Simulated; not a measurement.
# Zn2Au4S8, r2SCAN: a self-consistent calculation at fixed positions

Program: an electronic-structure code (development build), plane waves with its own PAW datasets. The cell is a known structure type with other elements put in, at an estimated volume. It was generated, and needn't be a real material.

## Input

Lengths are in Å, energies in eV and positions fractional. Keys for the starting density, mixing and convergence are left out.

```yaml
crystal:
  lattice:
    - [0.0, 5.242464, 5.242464]
    - [5.242464, 0.0, 5.242464]
    - [5.242464, 5.242464, 0.0]
  atoms:
    - { symbol: Zn, position: [0.0, 0.0, 0.0] }
    - { symbol: Zn, position: [0.25, 0.25, 0.25] }
    - { symbol: Au, position: [0.625, 0.625, 0.625] }
    - { symbol: Au, position: [0.125, 0.625, 0.625] }
    - { symbol: Au, position: [0.625, 0.625, 0.125] }
    - { symbol: Au, position: [0.625, 0.125, 0.625] }
    - { symbol: S, position: [0.3842, 0.3842, 0.3842] }
    - { symbol: S, position: [0.4026, 0.8658, 0.8658] }
    - { symbol: S, position: [0.3842, 0.3842, 0.8474] }
    - { symbol: S, position: [0.8658, 0.4026, 0.8658] }
    - { symbol: S, position: [0.8474, 0.3842, 0.3842] }
    - { symbol: S, position: [0.8658, 0.8658, 0.8658] }
    - { symbol: S, position: [0.3842, 0.8474, 0.3842] }
    - { symbol: S, position: [0.8658, 0.8658, 0.4026] }
kpoints:
  mp_grid: { grid: [3, 3, 3], shift: [0.0, 0.0, 0.0] }
magnetization:
  spin_polarized: false
scf:
  occupations: { method: cold, width: 0.0167 }
  lower_state_search: "off"
hamiltonian:
  pseudopotentials: { kind: paw }
  xc: r2scan
basis:
  ecutwfc: 500
```

## Result

- Free energy: -66551.9001 eV per cell, -4753.7071 eV per atom (its zero depends on the PAW datasets)
- Energy extrapolated to zero smearing: -66551.9006 eV per cell
- Valence electrons: 148
- k-points at the start of the run: 4
- Spin: not polarised

Electrons near each atom are the smooth valence density's integral over a sphere (radii in Å: Zn 1.40, Au 1.40, S 1.32). The spheres may overlap, only waves up to 11 Å⁻¹ are summed, and the values aren't ionic charges.

| Atom | Electrons |
|---|---|
| Zn 1 | 11.15 |
| Zn 2 | 11.15 |
| Au 3 | 17.90 |
| Au 4 | 17.90 |
| Au 5 | 17.90 |
| Au 6 | 17.90 |
| S 7 | 5.29 |
| S 8 | 5.29 |
| S 9 | 5.29 |
| S 10 | 5.29 |
| S 11 | 5.29 |
| S 12 | 5.29 |
| S 13 | 5.29 |
| S 14 | 5.29 |

Long-wave Fourier components of the smooth valence density, as its integral over the cell times exp(-iG·r), in electrons:

| h k l | d, Å | Re | Im |
|---|---|---|---|
| 0 0 1 | 6.053 | -15.2 | 15.2 |
| 0 1 0 | 6.053 | -15.2 | 15.2 |
| 1 0 0 | 6.053 | -15.2 | 15.2 |
| 1 1 1 | 6.053 | -15.2 | -15.2 |
| 0 1 -1 | 3.707 | 18.8 | 0.00 |
| 1 0 -1 | 3.707 | 18.8 | 0.00 |
| 1 1 2 | 3.707 | 18.8 | 0.00 |
| 1 -1 0 | 3.707 | 18.8 | 0.00 |
| 1 2 1 | 3.707 | 18.8 | 0.00 |
| 2 1 1 | 3.707 | 18.8 | 0.00 |
| 0 1 2 | 3.161 | 25.4 | 25.4 |
| 0 2 1 | 3.161 | 25.4 | 25.4 |
| 1 0 2 | 3.161 | 25.4 | 25.4 |
| 1 1 -1 | 3.161 | 25.4 | -25.4 |

This state isn't known to be the ground state.
